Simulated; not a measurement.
# OCClH, revPBE: a self-consistent calculation at fixed positions

Program: an electronic-structure code (development build), plane waves with its own PAW datasets. The system is an isolated atom, molecule or cluster in a periodic box.

## Input

Lengths are in Å, energies in eV and positions fractional. Keys for the starting density, mixing and convergence are left out.

```yaml
crystal:
  lattice:
    - [8.266061, 0.0, 0.0]
    - [0.0, 9.635935, 0.0]
    - [0.0, 0.0, 10.005226]
  atoms:
    - { symbol: O, position: [0.546760531, 0.558142895, 0.374454809] }
    - { symbol: C, position: [0.503525086, 0.501512708, 0.483909223] }
    - { symbol: Cl, position: [0.453239469, 0.611194454, 0.625545191] }
    - { symbol: H, position: [0.487100744, 0.388805546, 0.489356147] }
kpoints:
  mp_grid: { grid: [1, 1, 1], shift: [0.0, 0.0, 0.0] }
magnetization:
  spin_polarized: false
scf:
  occupations: { method: gaussian, width: 0.138 }
  lower_state_search: "off"
hamiltonian:
  pseudopotentials: { kind: paw }
  xc: revpbe
basis:
  ecutwfc: 420
```

## Result

- Free energy: -1918.3197 eV per cell, -479.5799 eV per atom (its zero depends on the PAW datasets)
- Energy extrapolated to zero smearing: -1918.3197 eV per cell
- Valence electrons: 18
- k-points at the start of the run: 1
- Spin: not polarised

Electrons near each atom are the smooth valence density's integral over a sphere (radii in Å: O 0.95, C 1.06, Cl 1.28, H 0.66). The spheres may overlap, only waves up to 11 Å⁻¹ are summed, and the values aren't ionic charges.

| Atom | Electrons |
|---|---|
| O 1 | 5.79 |
| C 2 | 4.62 |
| Cl 3 | 6.26 |
| H 4 | 0.85 |

Long-wave Fourier components of the smooth valence density, as its integral over the cell times exp(-iG·r), in electrons:

| h k l | d, Å | Re | Im |
|---|---|---|---|
| 0 0 1 | 10.005 | -13.3 | -0.02 |
| 0 1 0 | 9.636 | -14.9 | 5.87 |
| 1 0 0 | 8.266 | -16.2 | -0.11 |
| 0 1 1 | 6.941 | 9.80 | -2.92 |
| 0 1 -1 | 6.941 | 12.5 | -4.67 |
| 1 0 1 | 6.372 | 14.5 | 0.28 |
| 1 0 -1 | 6.372 | 9.59 | -0.18 |
| 1 1 0 | 6.274 | 13.9 | -5.39 |
| 1 -1 0 | 6.274 | 13.0 | 4.90 |
| 1 1 1 | 5.315 | -11.3 | 3.68 |
| 1 1 -1 | 5.315 | -9.49 | 3.33 |
| 1 -1 1 | 5.315 | -12.9 | -5.21 |
| 1 -1 -1 | 5.315 | -6.72 | -1.04 |
| 0 0 2 | 5.003 | 3.63 | 0.71 |

This state isn't known to be the ground state.
